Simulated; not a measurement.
# Se6Al2Ag2, PBE: a self-consistent calculation at fixed positions

Program: an electronic-structure code (development build), plane waves with its own PAW datasets. The cell is a known structure type with other elements put in, at an estimated volume. It was generated, and needn't be a real material.

## Input

Lengths are in Å, energies in eV and positions fractional. Keys for the starting density, mixing and convergence are left out.

```yaml
crystal:
  lattice:
    - [5.888534, 3.676, 0.0]
    - [5.888534, -3.676, 0.0]
    - [1.649178, -3.676, -5.659475]
  atoms:
    - { symbol: Se, position: [0.1818, 0.1349, 0.0469] }
    - { symbol: Se, position: [0.8182, 0.8651, 0.9531] }
    - { symbol: Al, position: [0.3455, 0.937, 0.4085] }
    - { symbol: Al, position: [0.6545, 0.063, 0.5915] }
    - { symbol: Se, position: [0.279, 0.221, 0.5] }
    - { symbol: Se, position: [0.721, 0.779, 0.5] }
    - { symbol: Se, position: [0.2905, 0.6485, 0.642] }
    - { symbol: Se, position: [0.7095, 0.3515, 0.358] }
    - { symbol: Ag, position: [0.2715, 0.7285, 0.0] }
    - { symbol: Ag, position: [0.7285, 0.2715, 0.0] }
kpoints:
  mp_grid: { grid: [3, 4, 3], shift: [0.5, 0.5, 0.5] }
magnetization:
  spin_polarized: false
scf:
  occupations: { method: cold, width: 0.0387 }
  lower_state_search: "off"
hamiltonian:
  pseudopotentials: { kind: paw }
  xc: pbe
basis:
  ecutwfc: 420
```

## Result

- Free energy: -49069.3469 eV per cell, -4906.9347 eV per atom (its zero depends on the PAW datasets)
- Energy extrapolated to zero smearing: -49069.3472 eV per cell
- Valence electrons: 140
- k-points at the start of the run: 18
- Spin: not polarised

Electrons near each atom are the smooth valence density's integral over a sphere (radii in Å: Se 1.40, Al 1.40, Ag 1.40). The spheres may overlap, only waves up to 11 Å⁻¹ are summed, and the values aren't ionic charges.

| Atom | Electrons |
|---|---|
| Se 1 | 15.06 |
| Se 2 | 15.06 |
| Al 3 | 3.39 |
| Al 4 | 3.39 |
| Se 5 | 15.16 |
| Se 6 | 15.16 |
| Se 7 | 15.05 |
| Se 8 | 15.05 |
| Ag 9 | 17.84 |
| Ag 10 | 17.84 |

Long-wave Fourier components of the smooth valence density, as its integral over the cell times exp(-iG·r), in electrons:

| h k l | d, Å | Re | Im |
|---|---|---|---|
| 1 0 0 | 5.797 | -7.16 | 0.00 |
| 0 1 1 | 5.797 | -7.16 | 0.00 |
| 0 0 1 | 5.660 | 11.2 | 0.00 |
| 1 1 0 | 5.653 | 19.0 | 0.00 |
| 0 1 0 | 5.096 | 5.57 | 0.00 |
| 1 0 -1 | 5.096 | 5.57 | 0.00 |
| 1 1 1 | 4.713 | 16.4 | 0.00 |
| 1 -1 -1 | 3.676 | 0.54 | 0.00 |
| 1 1 -1 | 3.536 | 43.3 | 0.00 |
| 0 1 2 | 3.462 | 25.4 | 0.00 |
| 1 0 1 | 3.462 | 25.4 | 0.00 |
| 1 2 1 | 3.459 | -21.3 | 0.00 |
| 2 1 0 | 3.459 | -21.3 | 0.00 |
| 1 -1 0 | 3.083 | 2.09 | 0.00 |

This state isn't known to be the ground state.
